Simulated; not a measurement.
# PbBr4O4Rb2, r2SCAN: a self-consistent calculation at fixed positions

Program: an electronic-structure code (development build), plane waves with its own PAW datasets. The cell is a known structure type with other elements put in, at an estimated volume. It was generated, and needn't be a real material.

## Input

Lengths are in Å, energies in eV and positions fractional. Keys for the starting density, mixing and convergence are left out.

```yaml
crystal:
  lattice:
    - [6.892127, 0.0, 0.0]
    - [-3.196382, 6.176991, 0.0]
    - [-1.234506, -1.211606, 7.574982]
  atoms:
    - { symbol: Pb, position: [0.0, 0.0, 0.5] }
    - { symbol: Br, position: [0.17431, 0.39301, 0.35587] }
    - { symbol: Br, position: [0.82569, 0.60699, 0.64413] }
    - { symbol: Br, position: [0.22613, 0.23104, 0.8447] }
    - { symbol: Br, position: [0.77387, 0.76896, 0.1553] }
    - { symbol: O, position: [0.7634, 0.0281, 0.5246] }
    - { symbol: O, position: [0.2366, 0.9719, 0.4754] }
    - { symbol: O, position: [0.2535, 0.7771, 0.0685] }
    - { symbol: O, position: [0.7465, 0.2229, 0.9315] }
    - { symbol: Rb, position: [0.57143, 0.22727, 0.24637] }
    - { symbol: Rb, position: [0.42857, 0.77273, 0.75363] }
kpoints:
  mp_grid: { grid: [3, 3, 3], shift: [0.0, 0.0, 0.5] }
magnetization:
  spin_polarized: false
scf:
  occupations: { method: fermi_dirac }
  lower_state_search: "off"
hamiltonian:
  pseudopotentials: { kind: paw }
  xc: r2scan
basis:
  ecutwfc: 500
```

## Result

- Free energy: -31909.7092 eV per cell, -2900.8827 eV per atom (its zero depends on the PAW datasets)
- Energy extrapolated to zero smearing: -31909.2542 eV per cell
- Valence electrons: 84
- k-points at the start of the run: 14
- Spin: not polarised

Electrons near each atom are the smooth valence density's integral over a sphere (radii in Å: Pb 1.40, Br 1.40, O 0.95, Rb 1.40). The spheres may overlap, only waves up to 11 Å⁻¹ are summed, and the values aren't ionic charges.

| Atom | Electrons |
|---|---|
| Pb 1 | 13.02 |
| Br 2 | 5.94 |
| Br 3 | 5.94 |
| Br 4 | 5.91 |
| Br 5 | 5.91 |
| O 6 | 5.67 |
| O 7 | 5.67 |
| O 8 | 5.15 |
| O 9 | 5.15 |
| Rb 10 | 7.45 |
| Rb 11 | 7.45 |

Long-wave Fourier components of the smooth valence density, as its integral over the cell times exp(-iG·r), in electrons:

| h k l | d, Å | Re | Im |
|---|---|---|---|
| 0 0 1 | 7.575 | -13.6 | 0.00 |
| 0 1 0 | 6.099 | 19.1 | 0.00 |
| 1 0 0 | 5.980 | 6.19 | 0.00 |
| 1 -1 0 | 5.904 | 4.60 | 0.00 |
| 1 0 -1 | 5.272 | -14.9 | 0.00 |
| 0 1 -1 | 5.166 | -9.25 | 0.00 |
| 1 -1 -1 | 4.793 | -9.31 | 0.00 |
| 1 -1 1 | 4.532 | -19.8 | 0.00 |
| 0 1 1 | 4.422 | -17.8 | 0.00 |
| 1 0 1 | 4.272 | -12.5 | 0.00 |
| 0 0 2 | 3.788 | 9.52 | 0.00 |
| 1 0 -2 | 3.561 | 7.97 | 0.00 |
| 1 1 0 | 3.514 | 9.71 | 0.00 |
| 1 1 -1 | 3.489 | -13.3 | 0.00 |

This state isn't known to be the ground state.
